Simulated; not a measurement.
# Li2La2Ti2O11IrSm, PBE: a self-consistent calculation at fixed positions

Program: an electronic-structure code (development build), plane waves with its own PAW datasets. The cell is a stack of two films. It was generated, and needn't be a real material.

## Input

Lengths are in Å, energies in eV and positions fractional. Keys for the starting density, mixing and convergence are left out.

```yaml
crystal:
  lattice:
    - [3.784513, 0.083742, -0.116658]
    - [0.083742, 3.749719, 0.049505]
    - [-0.499201, 0.211839, 15.87464]
  atoms:
    - { symbol: Li, position: [0.488971, 0.157592, 0.372127] }
    - { symbol: Li, position: [0.952824, 0.683328, 0.362467] }
    - { symbol: La, position: [0.49293, 0.665055, 0.651888] }
    - { symbol: La, position: [0.993042, 0.148636, 0.088538] }
    - { symbol: Ti, position: [0.474358, 0.644586, 0.207578] }
    - { symbol: Ti, position: [0.981097, 0.20028, 0.525479] }
    - { symbol: O, position: [0.455636, 0.186843, 0.185285] }
    - { symbol: O, position: [0.01559, 0.708698, 0.179309] }
    - { symbol: O, position: [0.009593, 0.651923, 0.550519] }
    - { symbol: O, position: [0.49835, 0.150869, 0.559272] }
    - { symbol: O, position: [0.47527, 0.630079, 0.068645] }
    - { symbol: O, position: [0.01103, 0.138406, 0.674918] }
    - { symbol: O, position: [0.511925, 0.651146, 0.324575] }
    - { symbol: O, position: [0.985065, 0.155035, 0.407844] }
    - { symbol: Ir, position: [0.937084, 0.653057, 0.821333] }
    - { symbol: Sm, position: [0.419776, 0.198532, 0.928296] }
    - { symbol: O, position: [0.369337, 0.682391, 0.820721] }
    - { symbol: O, position: [0.910102, 0.672153, 0.930847] }
    - { symbol: O, position: [0.904492, 0.16855, 0.817746] }
kpoints:
  mp_grid: { grid: [5, 5, 2], shift: [0.5, 0.5, 0.0] }
magnetization:
  spin_polarized: false
scf:
  occupations: { method: fermi_dirac }
  lower_state_search: "off"
hamiltonian:
  pseudopotentials: { kind: paw }
  xc: pbe
basis:
  ecutwfc: 420
```

## Result

- Free energy: -44340.8839 eV per cell, -2333.7307 eV per atom (its zero depends on the PAW datasets)
- Energy extrapolated to zero smearing: -44340.4925 eV per cell
- Valence electrons: 151
- k-points at the start of the run: 26
- Spin: not polarised

Electrons near each atom are the smooth valence density's integral over a sphere (radii in Å: Li 1.40, La 1.40, Ti 1.40, O 0.95, Ir 1.40, Sm 1.40). The spheres may overlap, only waves up to 11 Å⁻¹ are summed, and the values aren't ionic charges.

| Atom | Electrons |
|---|---|
| Li 1 | 3.50 |
| Li 2 | 3.84 |
| La 3 | 8.32 |
| La 4 | 8.46 |
| Ti 5 | 12.55 |
| Ti 6 | 12.17 |
| O 7 | 5.85 |
| O 8 | 5.86 |
| O 9 | 5.82 |
| O 10 | 5.78 |
| O 11 | 5.63 |
| O 12 | 5.58 |
| O 13 | 5.72 |
| O 14 | 5.71 |
| Ir 15 | 17.93 |
| Sm 16 | 13.82 |
| O 17 | 6.05 |
| O 18 | 5.83 |
| O 19 | 5.87 |

Long-wave Fourier components of the smooth valence density, as its integral over the cell times exp(-iG·r), in electrons:

| h k l | d, Å | Re | Im |
|---|---|---|---|
| 0 0 1 | 15.847 | 10.7 | 11.7 |
| 0 0 2 | 7.923 | -2.50 | 0.75 |
| 0 0 3 | 5.282 | -27.8 | 16.5 |
| 0 0 4 | 3.962 | -16.1 | -6.84 |
| 1 0 0 | 3.776 | 6.75 | -1.11 |
| 0 1 0 | 3.746 | -6.72 | 3.33 |
| 1 0 -1 | 3.727 | -6.36 | -21.4 |
| 0 1 1 | 3.669 | -5.01 | 10.4 |
| 0 1 -1 | 3.622 | -9.29 | 8.31 |
| 1 0 1 | 3.622 | -14.5 | 14.5 |
| 1 0 -2 | 3.495 | 12.6 | -7.66 |
| 0 1 2 | 3.425 | 8.98 | -26.2 |
| 0 1 -2 | 3.350 | 12.4 | -20.6 |
| 1 0 2 | 3.328 | 2.66 | 5.79 |

This state isn't known to be the ground state.
